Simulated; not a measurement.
# Bi2Ge2Dy2, PBE: a self-consistent calculation at fixed positions

Program: an electronic-structure code (development build), plane waves with its own PAW datasets. The cell is a known structure type with other elements put in, at an estimated volume. It was generated, and needn't be a real material.

## Input

Lengths are in Å, energies in eV and positions fractional. Keys for the starting density, mixing and convergence are left out.

```yaml
crystal:
  lattice:
    - [4.4623105, 0.0, 0.0]
    - [0.0, 4.4623105, 0.0]
    - [0.0, 0.0, 8.4135682]
  atoms:
    - { symbol: Bi, position: [0.75, 0.25, 0.0] }
    - { symbol: Bi, position: [0.25, 0.75, 0.0] }
    - { symbol: Ge, position: [0.25, 0.25, 0.259] }
    - { symbol: Ge, position: [0.75, 0.75, 0.741] }
    - { symbol: Dy, position: [0.25, 0.25, 0.656], spin: 5.0 }
    - { symbol: Dy, position: [0.75, 0.75, 0.344], spin: -5.0 }
kpoints:
  mp_grid: { grid: [4, 4, 2], shift: [0.5, 0.5, 0.5] }
magnetization:
  spin_polarized: true
scf:
  occupations: { method: gaussian, width: 0.0415 }
hamiltonian:
  pseudopotentials: { kind: paw }
  xc: pbe
basis:
  ecutwfc: 420
```

## Result

- Free energy: -54594.8307 eV per cell, -9099.1385 eV per atom (its zero depends on the PAW datasets)
- Energy extrapolated to zero smearing: -54594.8230 eV per cell
- Valence electrons: 98
- k-points at the start of the run: 16 (the crystal's symmetry wasn't imposed)
- Spin: collinear
- Total spin moment of the cell: about 0.0 μB

Electrons near each atom are the smooth valence density's integral over a sphere (radii in Å: Bi 1.40, Ge 1.40, Dy 1.40). The spheres may overlap, only waves up to 11 Å⁻¹ are summed, and the values aren't ionic charges. The spin moments are the program's own, from other spheres that don't overlap.

| Atom | Electrons | Spin moment, μB |
|---|---|---|
| Bi 1 | 12.92 | 0.01 |
| Bi 2 | 12.92 | -0.01 |
| Ge 3 | 12.82 | 0.02 |
| Ge 4 | 12.82 | -0.02 |
| Dy 5 | 17.73 | 4.54 |
| Dy 6 | 17.73 | -4.54 |

Long-wave Fourier components of the smooth valence density, as its integral over the cell times exp(-iG·r), in electrons:

| h k l | d, Å | Re | Im |
|---|---|---|---|
| 0 0 1 | 8.414 | 5.08 | 0.00 |
| 0 0 2 | 4.207 | -13.2 | 0.00 |
| 0 1 1 | 3.942 | 2.42 | 0.00 |
| 0 1 -1 | 3.942 | -2.42 | 0.00 |
| 1 0 1 | 3.942 | 2.42 | 0.00 |
| 1 0 -1 | 3.942 | -2.42 | 0.00 |
| 1 1 0 | 3.155 | -29.2 | 0.00 |
| 1 -1 0 | 3.155 | 29.2 | 0.00 |
| 0 1 2 | 3.061 | -21.4 | 0.00 |
| 0 1 -2 | 3.061 | 21.4 | 0.00 |
| 1 0 2 | 3.061 | -21.4 | 0.00 |
| 1 0 -2 | 3.061 | 21.4 | 0.00 |
| 1 1 1 | 2.954 | 30.4 | 0.00 |
| 1 1 -1 | 2.954 | 30.4 | 0.00 |

This state isn't known to be the ground state. An open f shell has many self-consistent states, and a run often ends in a higher one.
